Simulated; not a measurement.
# Br2N2Zr2, a composed functional: a self-consistent calculation at fixed positions

Program: an electronic-structure code (development build), plane waves with its own PAW datasets. The cell is a known structure type with other elements put in, at an estimated volume. It was generated, and needn't be a real material.

## Input

Lengths are in Å, energies in eV and positions fractional. Keys for the starting density, mixing and convergence are left out.

```yaml
crystal:
  lattice:
    - [4.043966, 0.0, 0.0]
    - [0.0, 3.498156, 0.0]
    - [0.0, 0.0, 8.49169]
  atoms:
    - { symbol: Br, position: [0.25, 0.25, 0.3393] }
    - { symbol: Br, position: [0.75, 0.75, 0.6607] }
    - { symbol: "N", position: [0.25, 0.25, 0.959] }
    - { symbol: "N", position: [0.75, 0.75, 0.041] }
    - { symbol: Zr, position: [0.25, 0.75, 0.1] }
    - { symbol: Zr, position: [0.75, 0.25, 0.9] }
kpoints:
  mp_grid: { grid: [5, 5, 2], shift: [0.5, 0.0, 0.5] }
magnetization:
  spin_polarized: false
scf:
  occupations: { method: fermi_dirac }
  lower_state_search: "off"
hamiltonian:
  pseudopotentials: { kind: paw }
  xc: { exchange: r2scan, correlation: pbe }
basis:
  ecutwfc: 500
```

## Result

- Free energy: -14755.1132 eV per cell, -2459.1855 eV per atom (its zero depends on the PAW datasets)
- Energy extrapolated to zero smearing: -14755.1132 eV per cell
- Valence electrons: 48
- k-points at the start of the run: 9
- Spin: not polarised

Electrons near each atom are the smooth valence density's integral over a sphere (radii in Å: Br 1.40, N 1.02, Zr 1.40). The spheres may overlap, only waves up to 11 Å⁻¹ are summed, and the values aren't ionic charges.

| Atom | Electrons |
|---|---|
| Br 1 | 6.22 |
| Br 2 | 6.22 |
| N 3 | 5.17 |
| N 4 | 5.17 |
| Zr 5 | 10.43 |
| Zr 6 | 10.43 |

Long-wave Fourier components of the smooth valence density, as its integral over the cell times exp(-iG·r), in electrons:

| h k l | d, Å | Re | Im |
|---|---|---|---|
| 0 0 1 | 8.492 | 19.9 | 0.00 |
| 0 0 2 | 4.246 | 8.51 | 0.00 |
| 1 0 1 | 3.651 | -12.8 | 0.00 |
| 1 0 -1 | 3.651 | 12.8 | 0.00 |
| 0 1 1 | 3.235 | 3.68 | 0.00 |
| 0 1 -1 | 3.235 | -3.68 | 0.00 |
| 1 0 2 | 2.928 | -2.56 | 0.00 |
| 1 0 -2 | 2.928 | 2.56 | 0.00 |
| 0 0 3 | 2.831 | 6.74 | 0.00 |
| 0 1 2 | 2.700 | 17.2 | 0.00 |
| 0 1 -2 | 2.700 | -17.2 | 0.00 |
| 1 1 0 | 2.646 | -0.72 | 0.00 |
| 1 -1 0 | 2.646 | 0.72 | 0.00 |
| 1 1 1 | 2.526 | 3.81 | 0.00 |

This state isn't known to be the ground state.
